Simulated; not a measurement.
# Rb4Se6Ge2, revPBE: a self-consistent calculation at fixed positions

Program: an electronic-structure code (development build), plane waves with its own PAW datasets. The cell is strained, with displaced atoms. It was generated, and needn't be a real material.

## Input

Lengths are in Å, energies in eV and positions fractional. Keys for the starting density, mixing and convergence are left out.

```yaml
crystal:
  lattice:
    - [0.052264, 7.021395, 0.005584]
    - [7.061794, -3.459829, 0.104908]
    - [-1.42932, 3.494721, -8.13734]
  atoms:
    - { symbol: Rb, position: [0.804352, 0.434071, 0.820135] }
    - { symbol: Rb, position: [0.195183, 0.571394, 0.185505] }
    - { symbol: Se, position: [0.112533, 0.812215, 0.587575] }
    - { symbol: Se, position: [0.885111, 0.188718, 0.412662] }
    - { symbol: Ge, position: [0.115062, 0.043914, 0.815599] }
    - { symbol: Ge, position: [0.88162, 0.950439, 0.19032] }
    - { symbol: Se, position: [0.285522, 0.998383, 0.004011] }
    - { symbol: Se, position: [0.706488, 0.004824, 0.003946] }
    - { symbol: Rb, position: [0.581735, 0.802073, 0.629794] }
    - { symbol: Rb, position: [0.411122, 0.195719, 0.376562] }
    - { symbol: Se, position: [0.296556, 0.381023, 0.77646] }
    - { symbol: Se, position: [0.702669, 0.627081, 0.223635] }
kpoints:
  mp_grid: { grid: [3, 3, 3], shift: [0.0, 0.5, 0.0] }
magnetization:
  spin_polarized: false
scf:
  occupations: { method: fermi_dirac, width: 0.0903 }
  lower_state_search: "off"
hamiltonian:
  pseudopotentials: { kind: paw }
  xc: revpbe
basis:
  ecutwfc: 420
```

## Result

- Free energy: -54536.9048 eV per cell, -4544.7421 eV per atom (its zero depends on the PAW datasets)
- Energy extrapolated to zero smearing: -54536.9021 eV per cell
- Valence electrons: 160
- k-points at the start of the run: 14
- Spin: not polarised

Electrons near each atom are the smooth valence density's integral over a sphere (radii in Å: Rb 1.40, Se 1.40, Ge 1.40). The spheres may overlap, only waves up to 11 Å⁻¹ are summed, and the values aren't ionic charges.

| Atom | Electrons |
|---|---|
| Rb 1 | 7.46 |
| Rb 2 | 7.46 |
| Se 3 | 15.09 |
| Se 4 | 15.09 |
| Ge 5 | 12.90 |
| Ge 6 | 12.97 |
| Se 7 | 14.97 |
| Se 8 | 14.94 |
| Rb 9 | 7.46 |
| Rb 10 | 7.46 |
| Se 11 | 14.98 |
| Se 12 | 15.03 |

Long-wave Fourier components of the smooth valence density, as its integral over the cell times exp(-iG·r), in electrons:

| h k l | d, Å | Re | Im |
|---|---|---|---|
| 0 0 1 | 8.117 | 14.8 | -0.80 |
| 0 1 0 | 6.958 | 35.2 | 0.89 |
| 1 0 0 | 6.058 | 17.4 | -0.10 |
| 1 -1 1 | 5.990 | 16.6 | -0.52 |
| 0 1 -1 | 5.865 | 8.07 | 1.28 |
| 1 0 1 | 5.710 | 25.5 | -0.01 |
| 1 -1 0 | 5.661 | 23.7 | 0.08 |
| 0 1 1 | 4.845 | 24.0 | -1.15 |
| 1 0 -1 | 4.296 | -42.9 | -0.10 |
| 1 -1 2 | 4.269 | -43.2 | -0.97 |
| 0 0 2 | 4.059 | -10.1 | -0.43 |
| 1 0 2 | 3.939 | -3.04 | 0.41 |
| 1 1 0 | 3.934 | 8.94 | 0.34 |
| 1 -1 -1 | 3.925 | -1.87 | -0.18 |

This state isn't known to be the ground state.
